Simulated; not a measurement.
# Ba3Bi3Na3H, a composed functional: a self-consistent calculation at fixed positions

Program: an electronic-structure code (development build), plane waves with its own PAW datasets. The cell is a crystal's, with a point defect. It was generated, and needn't be a real material. It carries a charge of +1 e.

## Input

Lengths are in Å, energies in eV and positions fractional. Keys for the starting density, mixing and convergence are left out.

```yaml
crystal:
  lattice:
    - [4.30978, 7.497792, -0.014938]
    - [-4.287059, 7.484674, -0.064626]
    - [0.029445, -0.027222, 5.103421]
  atoms:
    - { symbol: Ba, position: [0.406774, 0.58648, 0.011728] }
    - { symbol: Ba, position: [0.572637, 0.992539, 0.034536] }
    - { symbol: Ba, position: [0.018056, 0.404326, 0.002231] }
    - { symbol: Bi, position: [0.007109, 0.975105, 0.014505] }
    - { symbol: Na, position: [0.269955, 0.966912, 0.490847] }
    - { symbol: Na, position: [0.003231, 0.779873, 0.532251] }
    - { symbol: Na, position: [0.747333, 0.206992, 0.515578] }
    - { symbol: Bi, position: [0.643134, 0.687617, 0.463499] }
    - { symbol: Bi, position: [0.337069, 0.328151, 0.487404] }
    - { symbol: H, position: [0.671378, 0.229136, 0.884396] }
kpoints:
  mp_grid: { grid: [3, 3, 4], shift: [0.0, 0.5, 0.0] }
magnetization:
  spin_polarized: false
scf:
  occupations: { method: fermi_dirac }
  lower_state_search: "off"
hamiltonian:
  pseudopotentials: { kind: paw }
  xc: { exchange: { pbe: 0.16, rpbe: 0.84 }, correlation: pbesol }
total_charge: 1
basis:
  ecutwfc: 420
```

## Result

- Free energy: -59683.5728 eV per cell, -5968.3573 eV per atom (its zero depends on the PAW datasets)
- Energy extrapolated to zero smearing: -59683.4797 eV per cell
- Valence electrons: 102
- k-points at the start of the run: 19
- Spin: not polarised

Electrons near each atom are the smooth valence density's integral over a sphere (radii in Å: Ba 1.40, Bi 1.40, Na 1.40, H 0.66). The spheres may overlap, only waves up to 11 Å⁻¹ are summed, and the values aren't ionic charges.

| Atom | Electrons |
|---|---|
| Ba 1 | 7.35 |
| Ba 2 | 7.37 |
| Ba 3 | 7.32 |
| Bi 4 | 12.91 |
| Na 5 | 8.31 |
| Na 6 | 8.29 |
| Na 7 | 8.30 |
| Bi 8 | 12.95 |
| Bi 9 | 12.93 |
| H 10 | 0.58 |

Long-wave Fourier components of the smooth valence density, as the integral over the cell of the density times exp(-iG·r), in electrons:

| h k l | d, Å | Re | Im |
|---|---|---|---|
| 1 1 0 | 7.491 | 4.72 | 3.93 |
| 1 0 0 | 7.466 | -1.32 | -2.59 |
| 0 1 0 | 7.446 | 8.36 | 3.58 |
| 0 0 1 | 5.103 | -15.0 | -4.18 |
| 2 1 0 | 4.324 | 17.5 | 7.88 |
| 1 2 0 | 4.312 | 24.4 | 0.36 |
| 1 -1 0 | 4.298 | 15.9 | -1.33 |
| 0 1 -1 | 4.240 | 3.37 | -0.56 |
| 1 1 -1 | 4.239 | 11.5 | -3.36 |
| 1 0 1 | 4.222 | 11.9 | 3.49 |
| 1 0 -1 | 4.204 | 12.3 | -3.61 |
| 1 1 1 | 4.197 | 4.75 | 2.40 |
| 0 1 1 | 4.180 | 6.86 | -1.14 |
| 2 2 0 | 3.745 | 2.98 | 9.24 |

This state isn't known to be the ground state.
